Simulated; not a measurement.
# NiO, r2SCAN: a self-consistent calculation at fixed positions

Program: an electronic-structure code (development build), plane waves with its own PAW datasets. The cell is a known structure type with other elements put in, at an estimated volume. It was generated, and needn't be a real material.

## Input

Lengths are in Å, energies in eV and positions fractional. Keys for the starting density, mixing and convergence are left out.

```yaml
crystal:
  lattice:
    - [0.0, 2.11247767, 2.11247767]
    - [2.11247767, 0.0, 2.11247767]
    - [2.11247767, 2.11247767, 0.0]
  atoms:
    - { symbol: Ni, position: [0.0, 0.0, 0.0], spin: 2.0 }
    - { symbol: O, position: [0.5, 0.5, 0.5] }
kpoints:
  mp_grid: { grid: [7, 7, 7], shift: [0.0, 0.0, 0.0] }
magnetization:
  spin_polarized: true
scf:
  occupations: { method: fermi_dirac, width: 0.0109 }
hamiltonian:
  pseudopotentials: { kind: paw }
  xc: r2scan
basis:
  ecutwfc: 500
```

## Result

- Free energy: -6413.4316 eV per cell, -3206.7158 eV per atom (its zero depends on the PAW datasets)
- Energy extrapolated to zero smearing: -6413.4316 eV per cell
- Valence electrons: 24
- k-points at the start of the run: 20
- Spin: collinear
- Total spin moment of the cell: about 2.0 μB

Electrons near each atom are the smooth valence density's integral over a sphere (radii in Å: Ni 1.38, O 0.95). The spheres may overlap, only waves up to 11 Å⁻¹ are summed, and the values aren't ionic charges. The spin moments are the program's own, from other spheres that don't overlap.

| Atom | Electrons | Spin moment, μB |
|---|---|---|
| Ni 1 | 17.46 | 1.67 |
| O 2 | 5.72 | 0.28 |

Long-wave Fourier components of the smooth valence density, as its integral over the cell times exp(-iG·r), in electrons:

| h k l | d, Å | Re | Im |
|---|---|---|---|
| 0 0 1 | 2.439 | 8.25 | 0.00 |
| 0 1 0 | 2.439 | 8.25 | 0.00 |
| 1 0 0 | 2.439 | 8.25 | 0.00 |
| 1 1 1 | 2.439 | 8.25 | 0.00 |
| 0 1 1 | 2.112 | 14.2 | 0.00 |
| 1 0 1 | 2.112 | 14.2 | 0.00 |
| 1 1 0 | 2.112 | 14.2 | 0.00 |
| 0 1 -1 | 1.494 | 9.63 | 0.00 |
| 1 0 -1 | 1.494 | 9.63 | 0.00 |
| 1 1 2 | 1.494 | 9.63 | 0.00 |
| 1 2 1 | 1.494 | 9.63 | 0.00 |
| 1 -1 0 | 1.494 | 9.63 | 0.00 |
| 2 1 1 | 1.494 | 9.63 | 0.00 |
| 0 1 2 | 1.274 | 5.11 | 0.00 |

This state isn't known to be the ground state.
